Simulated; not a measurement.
# Si2Dy, r2SCANh: a self-consistent calculation at fixed positions

Program: an electronic-structure code (development build), plane waves with its own PAW datasets. The cell is a known structure type with other elements put in, at an estimated volume. It was generated, and needn't be a real material.

## Input

Lengths are in Å, energies in eV and positions fractional. Keys for the starting density, mixing and convergence are left out.

```yaml
crystal:
  lattice:
    - [2.044265, 3.540771, 0.0]
    - [-2.044265, 3.540771, 0.0]
    - [0.0, 0.0, 3.95903]
  atoms:
    - { symbol: Si, position: [0.3333, 0.3334, 0.5] }
    - { symbol: Si, position: [0.6666, 0.6667, 0.5] }
    - { symbol: Dy, position: [0.0, 0.0, 0.0] }
kpoints:
  mp_grid: { grid: [3, 3, 3], shift: [0, 0, 0] }
magnetization:
  spin_polarized: false
scf:
  occupations: { method: cold, width: 0.0107 }
hamiltonian:
  pseudopotentials: { kind: paw }
  xc: r2scanh
basis:
  ecutwfc: 500
```

## Result

The hybrid ran on the mesh above. Its free energy and density were then corrected to a 5×5×5 mesh, by adding the change that an r2SCAN run showed between the two meshes.

- Free energy: -11890.7168 eV per cell, -3963.5723 eV per atom (its zero depends on the PAW datasets)
- Valence electrons: 28
- k-points at the start of the run: 8
- Spin: not polarised

Electrons near each atom are the smooth valence density's integral over a sphere (radii in Å: Si 1.40, Dy 1.40). The spheres may overlap, only waves up to 11 Å⁻¹ are summed, and the values aren't ionic charges.

| Atom | Electrons |
|---|---|
| Si 1 | 3.60 |
| Si 2 | 3.60 |
| Dy 3 | 17.93 |

Long-wave Fourier components of the smooth valence density, as the integral over the cell of the density times exp(-iG·r), in electrons:

| h k l | d, Å | Re | Im |
|---|---|---|---|
| 0 0 1 | 3.959 | 11.1 | 0.00 |
| 1 1 0 | 3.541 | 12.4 | 0.00 |
| 1 0 0 | 3.541 | 12.4 | 0.00 |
| 0 1 0 | 3.541 | 12.4 | 0.00 |
| 1 1 1 | 2.639 | 12.1 | 0.00 |
| 1 1 -1 | 2.639 | 12.1 | 0.00 |
| 0 1 1 | 2.639 | 12.1 | 0.00 |
| 0 1 -1 | 2.639 | 12.1 | 0.00 |
| 1 0 1 | 2.639 | 12.1 | 0.00 |
| 1 0 -1 | 2.639 | 12.1 | 0.00 |
| 2 1 0 | 2.044 | 8.97 | 0.00 |
| 1 2 0 | 2.044 | 8.97 | 0.00 |
| 1 -1 0 | 2.044 | 9.03 | 0.00 |
| 0 0 2 | 1.980 | 8.40 | 0.00 |

A later search on this cell and these settings reached a lower state, so the state above isn't the ground state. Spin polarisation was switched off, and a magnetic state may lie much lower.
